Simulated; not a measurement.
# Mg8Si4, a composed functional: a self-consistent calculation at fixed positions

Program: an electronic-structure code (development build), plane waves with its own PAW datasets. The cell is a crystal's, with a point defect. It was generated, and needn't be a real material.

## Input

Lengths are in Å, energies in eV and positions fractional. Keys for the starting density, mixing and convergence are left out.

```yaml
crystal:
  lattice:
    - [-3.313438, 0.065064, 3.186786]
    - [3.464804, -6.443615, 3.208025]
    - [3.246327, 6.355265, 3.249802]
  atoms:
    - { symbol: Mg, position: [0.004305, 0.10819, 0.368268] }
    - { symbol: Mg, position: [0.007701, 0.638906, 0.879066] }
    - { symbol: Mg, position: [0.491325, 0.127737, 0.891331] }
    - { symbol: Mg, position: [0.49189, 0.63185, 0.376953] }
    - { symbol: Si, position: [0.001292, 0.395361, 0.12096] }
    - { symbol: Mg, position: [0.984137, 0.870733, 0.609895] }
    - { symbol: Mg, position: [0.472184, 0.384221, 0.596818] }
    - { symbol: Mg, position: [0.492447, 0.850262, 0.118126] }
    - { symbol: Mg, position: [0.990701, 0.019694, 0.994979] }
    - { symbol: Si, position: [0.970474, 0.507631, 0.484806] }
    - { symbol: Si, position: [0.512748, 0.996328, 0.49485] }
    - { symbol: Si, position: [0.549956, 0.50361, 0.011847] }
kpoints:
  mp_grid: { grid: [4, 3, 3], shift: [0.0, 0.5, 0.0] }
magnetization:
  spin_polarized: false
scf:
  occupations: { method: fermi_dirac }
  lower_state_search: "off"
hamiltonian:
  pseudopotentials: { kind: paw }
  xc: { exchange: pbe, correlation: none }
basis:
  ecutwfc: 420
```

## Result

- Free energy: -17775.0048 eV per cell, -1481.2504 eV per atom (its zero depends on the PAW datasets)
- Energy extrapolated to zero smearing: -17774.9326 eV per cell
- Valence electrons: 96
- k-points at the start of the run: 19
- Spin: not polarised

Electrons near each atom are the smooth valence density's integral over a sphere (radii in Å: Mg 1.40, Si 1.40). The spheres may overlap, only waves up to 11 Å⁻¹ are summed, and the values aren't ionic charges.

| Atom | Electrons |
|---|---|
| Mg 1 | 8.89 |
| Mg 2 | 8.89 |
| Mg 3 | 8.89 |
| Mg 4 | 8.95 |
| Si 5 | 3.03 |
| Mg 6 | 8.94 |
| Mg 7 | 8.84 |
| Mg 8 | 8.95 |
| Mg 9 | 9.14 |
| Si 10 | 3.28 |
| Si 11 | 3.26 |
| Si 12 | 3.26 |

Long-wave Fourier components of the smooth valence density, as its integral over the cell times exp(-iG·r), in electrons:

| h k l | d, Å | Re | Im |
|---|---|---|---|
| 0 1 0 | 7.592 | 9.75 | 6.68 |
| 0 0 1 | 7.460 | 1.46 | 1.23 |
| 0 1 -1 | 6.397 | 6.34 | 3.75 |
| 0 1 1 | 4.653 | 11.9 | -0.42 |
| 1 0 0 | 4.592 | 0.18 | -0.61 |
| 1 -1 0 | 4.016 | 12.8 | -2.26 |
| 1 0 -1 | 3.936 | 1.71 | -4.47 |
| 0 2 -1 | 3.904 | 5.96 | -7.99 |
| 1 0 1 | 3.886 | 2.07 | 5.63 |
| 0 1 -2 | 3.850 | 0.83 | 0.04 |
| 1 1 0 | 3.849 | 10.8 | 4.32 |
| 0 2 0 | 3.796 | 11.2 | -8.24 |
| 1 -1 1 | 3.781 | 8.83 | -5.24 |
| 0 0 2 | 3.730 | 19.7 | 7.09 |

This state isn't known to be the ground state.
